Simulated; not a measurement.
# Cs4Zn4Ba2, PBE: a self-consistent calculation at fixed positions

Program: an electronic-structure code (development build), plane waves with its own PAW datasets. The cell is disordered. It was generated, and needn't be a real material.

## Input

Lengths are in Å, energies in eV and positions fractional. Keys for the starting density, mixing and convergence are left out.

```yaml
crystal:
  lattice:
    - [6.595187, -0.493347, -0.887884]
    - [1.161913, 6.204473, -0.534982]
    - [0.378539, 0.838951, 9.190485]
  atoms:
    - { symbol: Cs, position: [0.744718, 0.45761, 0.59274] }
    - { symbol: Cs, position: [0.769251, 0.843743, 0.922461] }
    - { symbol: Zn, position: [0.466197, 0.586878, 0.291412] }
    - { symbol: Zn, position: [0.459559, 0.286072, 0.814227] }
    - { symbol: Zn, position: [0.67511, 0.966055, 0.559113] }
    - { symbol: Zn, position: [0.327712, 0.598785, 0.027745] }
    - { symbol: Ba, position: [0.808489, 0.33544, 0.145] }
    - { symbol: Ba, position: [0.292129, 0.080411, 0.065937] }
    - { symbol: Cs, position: [0.226908, 0.739098, 0.691217] }
    - { symbol: Cs, position: [0.245465, 0.235108, 0.446567] }
kpoints:
  mp_grid: { grid: [3, 3, 2], shift: [0.0, 0.5, 0.0] }
magnetization:
  spin_polarized: false
scf:
  occupations: { method: fermi_dirac }
  lower_state_search: "off"
hamiltonian:
  pseudopotentials: { kind: paw }
  xc: pbe
basis:
  ecutwfc: 420
```

## Result

- Free energy: -47853.9226 eV per cell, -4785.3923 eV per atom (its zero depends on the PAW datasets)
- Energy extrapolated to zero smearing: -47853.7697 eV per cell
- Valence electrons: 104
- k-points at the start of the run: 10
- Spin: not polarised

Electrons near each atom are the smooth valence density's integral over a sphere (radii in Å: Cs 1.40, Zn 1.40, Ba 1.40). The spheres may overlap, only waves up to 11 Å⁻¹ are summed, and the values aren't ionic charges.

| Atom | Electrons |
|---|---|
| Cs 1 | 6.75 |
| Cs 2 | 6.72 |
| Zn 3 | 11.11 |
| Zn 4 | 11.08 |
| Zn 5 | 10.99 |
| Zn 6 | 11.15 |
| Ba 7 | 7.41 |
| Ba 8 | 7.45 |
| Cs 9 | 6.73 |
| Cs 10 | 6.72 |

Long-wave Fourier components of the smooth valence density, as its integral over the cell times exp(-iG·r), in electrons:

| h k l | d, Å | Re | Im |
|---|---|---|---|
| 0 0 1 | 9.189 | 5.70 | 3.92 |
| 1 0 0 | 6.591 | -29.3 | -5.28 |
| 0 1 0 | 6.287 | -9.88 | -2.48 |
| 1 0 -1 | 5.631 | 3.44 | -12.0 |
| 0 1 1 | 5.249 | -5.81 | 11.1 |
| 0 1 -1 | 5.130 | -6.79 | -8.77 |
| 1 0 1 | 5.117 | -6.43 | -13.0 |
| 1 1 0 | 4.854 | 9.03 | 9.05 |
| 0 0 2 | 4.594 | 9.01 | -8.78 |
| 1 1 -1 | 4.394 | 28.5 | 11.8 |
| 1 -1 0 | 4.295 | 7.15 | 7.77 |
| 1 1 1 | 4.197 | -10.2 | -6.53 |
| 1 -1 -1 | 4.020 | -10.8 | 0.96 |
| 1 0 -2 | 3.961 | -1.14 | 8.83 |

This state isn't known to be the ground state.
